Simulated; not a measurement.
# Ce2Ni2Mg4, PBE: a self-consistent calculation at fixed positions

Program: an electronic-structure code (development build), plane waves with its own PAW datasets. The cell is a known structure type with other elements put in, then strained and with its atoms displaced. It was generated, and needn't be a real material.

## Input

Lengths are in Å, energies in eV and positions fractional. Keys for the starting density, mixing and convergence are left out.

```yaml
crystal:
  lattice:
    - [4.324648, -0.036548, -0.052511]
    - [2.206869, -5.209774, -0.043543]
    - [0.103865, -0.028054, -8.498025]
  atoms:
    - { symbol: Ce, position: [0.497669, 0.114583, 0.792552] }
    - { symbol: Ce, position: [0.623192, 0.835513, 0.269892] }
    - { symbol: Ni, position: [0.735943, 0.500521, 0.745658] }
    - { symbol: Ni, position: [0.299224, 0.505157, 0.259857] }
    - { symbol: Mg, position: [0.166616, 0.66068, 0.904457] }
    - { symbol: Mg, position: [0.804819, 0.345793, 0.445424] }
    - { symbol: Mg, position: [0.877248, 0.300922, 0.030638] }
    - { symbol: Mg, position: [0.253705, 0.66295, 0.550116] }
kpoints:
  mp_grid: { grid: [5, 4, 2], shift: [0.0, 0.0, 0.0] }
magnetization:
  spin_polarized: false
scf:
  occupations: { method: fermi_dirac }
  lower_state_search: "off"
hamiltonian:
  pseudopotentials: { kind: paw }
  xc: pbe
basis:
  ecutwfc: 420
```

## Result

- Free energy: -32525.5343 eV per cell, -4065.6918 eV per atom (its zero depends on the PAW datasets)
- Energy extrapolated to zero smearing: -32525.2495 eV per cell
- Valence electrons: 100
- k-points at the start of the run: 22
- Spin: not polarised

Electrons near each atom are the smooth valence density's integral over a sphere (radii in Å: Ce 1.40, Ni 1.38, Mg 1.40). The spheres may overlap, only waves up to 11 Å⁻¹ are summed, and the values aren't ionic charges.

| Atom | Electrons |
|---|---|
| Ce 1 | 9.35 |
| Ce 2 | 9.34 |
| Ni 3 | 17.55 |
| Ni 4 | 17.50 |
| Mg 5 | 9.04 |
| Mg 6 | 9.07 |
| Mg 7 | 8.97 |
| Mg 8 | 9.10 |

Long-wave Fourier components of the smooth valence density, as its integral over the cell times exp(-iG·r), in electrons:

| h k l | d, Å | Re | Im |
|---|---|---|---|
| 0 0 1 | 8.496 | -0.90 | 3.02 |
| 0 1 0 | 5.191 | -38.8 | 1.64 |
| 0 1 1 | 4.442 | 6.45 | -4.57 |
| 0 1 -1 | 4.417 | 3.13 | -4.26 |
| 0 0 2 | 4.248 | -20.7 | 11.5 |
| 1 1 0 | 4.015 | 13.8 | -0.83 |
| 1 0 0 | 3.967 | -5.16 | 3.40 |
| 1 1 1 | 3.666 | 9.75 | 1.46 |
| 1 0 1 | 3.622 | -9.31 | 2.01 |
| 1 1 -1 | 3.596 | -20.0 | 2.21 |
| 1 0 -1 | 3.568 | 20.5 | -1.65 |
| 0 1 2 | 3.298 | 12.1 | -7.32 |
| 0 1 -2 | 3.277 | 12.8 | -4.15 |
| 1 1 2 | 2.955 | 7.55 | -7.05 |

This state isn't known to be the ground state.
